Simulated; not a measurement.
# Cr, HSE06: a self-consistent calculation at fixed positions

Program: an electronic-structure code (development build), plane waves with its own PAW datasets. The system is an isolated atom, molecule or cluster in a periodic box.

## Input

Lengths are in Å, energies in eV and positions fractional. Keys for the starting density, mixing and convergence are left out.

```yaml
crystal:
  lattice:
    - [7.969773, 0.0, 0.0]
    - [0.0, 7.888109, 0.0]
    - [0.0, 0.0, 8.503932]
  atoms:
    - { symbol: Cr, position: [0.5, 0.5, 0.5], spin: 6.0 }
kpoints:
  mp_grid: { grid: [1, 1, 1], shift: [0, 0, 0] }
magnetization:
  spin_polarized: true
scf:
  occupations: { method: fermi_dirac }
hamiltonian:
  pseudopotentials: { kind: paw }
  xc: hse06
basis:
  ecutwfc: 420
```

## Result

- Free energy: -3373.9468 eV per cell, -3373.9468 eV per atom (its zero depends on the PAW datasets)
- Valence electrons: 14
- k-points at the start of the run: 1
- Spin: collinear
- Total spin moment of the cell: about 6.0 μB

Electrons near each atom are the smooth valence density's integral over a sphere (radii in Å: Cr 1.40). The spheres may overlap, only waves up to 11 Å⁻¹ are summed, and the values aren't ionic charges. The spin moments are the program's own, from other spheres that don't overlap.

| Atom | Electrons | Spin moment, μB |
|---|---|---|
| Cr 1 | 12.81 | 5.96 |

Long-wave Fourier components of the smooth valence density, as its integral over the cell times exp(-iG·r), in electrons:

| h k l | d, Å | Re | Im |
|---|---|---|---|
| 0 0 1 | 8.504 | -13.1 | 0.00 |
| 1 0 0 | 7.970 | -13.0 | 0.00 |
| 0 1 0 | 7.888 | -13.0 | 0.00 |
| 1 0 1 | 5.815 | 12.3 | 0.00 |
| 1 0 -1 | 5.815 | 12.3 | 0.00 |
| 0 1 1 | 5.783 | 12.3 | 0.00 |
| 0 1 -1 | 5.783 | 12.3 | 0.00 |
| 1 1 0 | 5.606 | 12.2 | 0.00 |
| 1 -1 0 | 5.606 | 12.2 | 0.00 |
| 1 1 1 | 4.681 | -11.6 | 0.00 |
| 1 1 -1 | 4.681 | -11.6 | 0.00 |
| 1 -1 1 | 4.681 | -11.6 | 0.00 |
| 1 -1 -1 | 4.681 | -11.6 | 0.00 |
| 0 0 2 | 4.252 | 11.3 | 0.00 |

This state isn't known to be the ground state.
